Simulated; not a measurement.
# NB, revPBE0: a self-consistent calculation at fixed positions

Program: an electronic-structure code (development build), plane waves with its own PAW datasets. The system is an isolated atom, molecule or cluster in a periodic box.

## Input

Lengths are in Å, energies in eV and positions fractional. Keys for the starting density, mixing and convergence are left out.

```yaml
crystal:
  lattice:
    - [11.559058, 0.0, 0.0]
    - [0.0, 11.559058, 0.0]
    - [0.0, 0.0, 11.559058]
  atoms:
    - { symbol: "N", position: [0.5, 0.5, 0.442233279], spin: 1.0 }
    - { symbol: B, position: [0.5, 0.5, 0.557766721], spin: 1.0 }
kpoints:
  mp_grid: { grid: [1, 1, 1], shift: [0, 0, 0] }
magnetization:
  spin_polarized: true
scf:
  occupations: { method: gaussian, width: 0.0581 }
hamiltonian:
  pseudopotentials: { kind: paw }
  xc: revpbe0
basis:
  ecutwfc: 420
```

## Result

- Free energy: -535.5000 eV per cell, -267.7500 eV per atom (its zero depends on the PAW datasets)
- Valence electrons: 8
- Spin: collinear
- Total spin moment of the cell: about 2.0 μB

Electrons near each atom are the smooth valence density's integral over a sphere (radii in Å: N 1.02, B 1.15). The spheres may overlap, only waves up to 11 Å⁻¹ are summed, and the values aren't ionic charges. The spin moments are the program's own, from other spheres that don't overlap.

| Atom | Electrons | Spin moment, μB |
|---|---|---|
| N 1 | 4.72 | 0.36 |
| B 2 | 3.06 | 0.21 |

Long-wave Fourier components of the smooth valence density, as its integral over the cell times exp(-iG·r), in electrons:

| h k l | d, Å | Re | Im |
|---|---|---|---|
| 0 0 1 | 11.559 | -7.14 | -0.95 |
| 0 1 0 | 11.559 | -7.65 | 0.00 |
| 1 0 0 | 11.559 | -7.70 | 0.00 |
| 0 1 1 | 8.174 | 6.83 | 0.93 |
| 0 1 -1 | 8.174 | 6.83 | -0.93 |
| 1 0 1 | 8.174 | 6.88 | 0.94 |
| 1 0 -1 | 8.174 | 6.88 | -0.94 |
| 1 1 0 | 8.174 | 7.34 | 0.00 |
| 1 -1 0 | 8.174 | 7.39 | 0.00 |
| 1 1 1 | 6.674 | -6.56 | -0.92 |
| 1 1 -1 | 6.674 | -6.56 | 0.92 |
| 1 -1 1 | 6.674 | -6.61 | -0.93 |
| 1 -1 -1 | 6.674 | -6.61 | 0.93 |
| 0 0 2 | 5.779 | 5.01 | 1.72 |

This state isn't known to be the ground state.
